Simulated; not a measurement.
# Sc2V2Se8, a composed functional: a self-consistent calculation at fixed positions

Program: an electronic-structure code (development build), plane waves with its own PAW datasets. The cell is a known structure type with other elements put in, then strained and with its atoms displaced. It was generated, and needn't be a real material.

## Input

Lengths are in Å, energies in eV and positions fractional. Keys for the starting density, mixing and convergence are left out.

```yaml
crystal:
  lattice:
    - [-4.355003, 4.349064, 3.92746]
    - [4.354658, -4.358752, 3.93781]
    - [4.354702, 4.358451, -3.938192]
  atoms:
    - { symbol: Sc, position: [0.007093, 0.017825, 0.990759] }
    - { symbol: Sc, position: [0.717608, 0.25799, 0.52645] }
    - { symbol: V, position: [0.45703, 0.485091, 0.983127] }
    - { symbol: V, position: [0.220019, 0.778706, 0.489979] }
    - { symbol: Se, position: [0.503119, 0.322541, 0.19486] }
    - { symbol: Se, position: [0.063758, 0.360152, 0.293226] }
    - { symbol: Se, position: [0.099315, 0.299841, 0.77035] }
    - { symbol: Se, position: [0.070579, 0.795394, 0.702341] }
    - { symbol: Se, position: [0.242397, 0.957839, 0.291407] }
    - { symbol: Se, position: [0.662308, 0.51037, 0.821982] }
    - { symbol: Se, position: [0.637259, 0.918856, 0.675943] }
    - { symbol: Se, position: [0.701586, 0.880054, 0.233836] }
kpoints:
  mp_grid: { grid: [3, 3, 3], shift: [0.0, 0.5, 0.5] }
magnetization:
  spin_polarized: false
scf:
  occupations: { method: methfessel_paxton, width: 0.1468 }
  lower_state_search: "off"
hamiltonian:
  pseudopotentials: { kind: paw }
  xc: { exchange: rpbe, correlation: pbe }
basis:
  ecutwfc: 420
```

## Result

- Free energy: -53922.7862 eV per cell, -4493.5655 eV per atom (its zero depends on the PAW datasets)
- Energy extrapolated to zero smearing: -53922.7902 eV per cell
- Valence electrons: 176
- k-points at the start of the run: 14
- Spin: not polarised

Electrons near each atom are the smooth valence density's integral over a sphere (radii in Å: Sc 1.40, V 1.40, Se 1.40). The spheres may overlap, only waves up to 11 Å⁻¹ are summed, and the values aren't ionic charges.

| Atom | Electrons |
|---|---|
| Sc 1 | 9.60 |
| Sc 2 | 9.41 |
| V 3 | 12.89 |
| V 4 | 12.44 |
| Se 5 | 15.12 |
| Se 6 | 14.99 |
| Se 7 | 15.24 |
| Se 8 | 15.25 |
| Se 9 | 15.20 |
| Se 10 | 15.23 |
| Se 11 | 14.99 |
| Se 12 | 14.97 |

Long-wave Fourier components of the smooth valence density, as its integral over the cell times exp(-iG·r), in electrons:

| h k l | d, Å | Re | Im |
|---|---|---|---|
| 1 -1 0 | 6.158 | 13.6 | -2.19 |
| 0 0 1 | 6.158 | -3.64 | 0.70 |
| 0 1 -1 | 5.844 | -5.84 | -2.07 |
| 1 0 -1 | 5.838 | 1.19 | -5.29 |
| 0 1 0 | 5.837 | 5.98 | -2.35 |
| 1 0 0 | 5.830 | 1.39 | -2.98 |
| 1 -1 -1 | 4.355 | 46.3 | -2.81 |
| 1 -1 1 | 4.354 | 43.0 | 2.82 |
| 1 1 -1 | 3.933 | 2.90 | -7.78 |
| 1 -2 1 | 3.493 | -17.7 | -25.1 |
| 0 1 -2 | 3.493 | -14.9 | 21.4 |
| 1 0 -2 | 3.492 | -21.1 | -14.4 |
| 1 -2 0 | 3.492 | -26.0 | 13.7 |
| 2 -1 -1 | 3.489 | -19.1 | -19.7 |

This state isn't known to be the ground state.
